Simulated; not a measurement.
# Ho7Sb6, PBE: a self-consistent calculation at fixed positions

Program: an electronic-structure code (development build), plane waves with its own PAW datasets. The cell is a crystal's, with a point defect. It was generated, and needn't be a real material.

## Input

Lengths are in Å, energies in eV and positions fractional. Keys for the starting density, mixing and convergence are left out.

```yaml
crystal:
  lattice:
    - [-4.762142, 4.761936, 4.695799]
    - [4.58281, -4.843949, 4.59848]
    - [4.608008, 4.689815, -4.777812]
  atoms:
    - { symbol: Ho, position: [0.15084, 0.151112, 0.163499] }
    - { symbol: Ho, position: [0.848059, 0.499966, 0.999184] }
    - { symbol: Ho, position: [0.487197, 0.980615, 0.337497] }
    - { symbol: Ho, position: [0.986218, 0.842132, 0.493432] }
    - { symbol: Ho, position: [0.351265, 0.503294, 0.0038] }
    - { symbol: Ho, position: [0.997442, 0.353614, 0.503304] }
    - { symbol: Ho, position: [0.507594, 0.010271, 0.863107] }
    - { symbol: Sb, position: [0.269115, 0.638127, 0.384709] }
    - { symbol: Sb, position: [0.374234, 0.245333, 0.62265] }
    - { symbol: Sb, position: [0.749255, 0.871583, 0.121564] }
    - { symbol: Sb, position: [0.117081, 0.738089, 0.871376] }
    - { symbol: Sb, position: [0.62139, 0.373667, 0.251851] }
    - { symbol: Sb, position: [0.87621, 0.133641, 0.756407] }
kpoints:
  mp_grid: { grid: [3, 3, 3], shift: [0.5, 0.0, 0.0] }
magnetization:
  spin_polarized: false
scf:
  occupations: { method: fermi_dirac }
  lower_state_search: "off"
hamiltonian:
  pseudopotentials: { kind: paw }
  xc: pbe
basis:
  ecutwfc: 420
```

## Result

- Free energy: -118138.5238 eV per cell, -9087.5788 eV per atom (its zero depends on the PAW datasets)
- Energy extrapolated to zero smearing: -118136.0856 eV per cell
- Valence electrons: 237
- k-points at the start of the run: 14
- Spin: not polarised

Electrons near each atom are the smooth valence density's integral over a sphere (radii in Å: Ho 1.40, Sb 1.40). The spheres may overlap, only waves up to 11 Å⁻¹ are summed, and the values aren't ionic charges.

| Atom | Electrons |
|---|---|
| Ho 1 | 18.90 |
| Ho 2 | 18.91 |
| Ho 3 | 18.94 |
| Ho 4 | 18.88 |
| Ho 5 | 18.92 |
| Ho 6 | 18.91 |
| Ho 7 | 18.90 |
| Sb 8 | 13.21 |
| Sb 9 | 13.19 |
| Sb 10 | 13.25 |
| Sb 11 | 13.25 |
| Sb 12 | 13.23 |
| Sb 13 | 13.22 |

Long-wave Fourier components of the smooth valence density, as its integral over the cell times exp(-iG·r), in electrons:

| h k l | d, Å | Re | Im |
|---|---|---|---|
| 1 -1 0 | 6.697 | -19.2 | 0.68 |
| 0 1 -1 | 6.685 | -19.9 | 1.77 |
| 1 0 -1 | 6.662 | -17.3 | -0.94 |
| 1 0 0 | 6.563 | 9.29 | -13.4 |
| 0 0 1 | 6.476 | 11.7 | -17.6 |
| 0 1 0 | 6.405 | 9.08 | -12.5 |
| 1 -1 1 | 4.723 | 7.00 | -15.6 |
| 1 1 -1 | 4.644 | 13.6 | -9.04 |
| 1 -1 -1 | 4.591 | 6.77 | 15.5 |
| 2 -1 0 | 3.873 | 30.6 | -12.4 |
| 1 -2 1 | 3.869 | 4.05 | -1.47 |
| 2 -1 -1 | 3.855 | 5.00 | 4.19 |
| 1 1 -2 | 3.848 | 1.71 | 2.02 |
| 2 0 -1 | 3.844 | -11.9 | -17.2 |

This state isn't known to be the ground state.
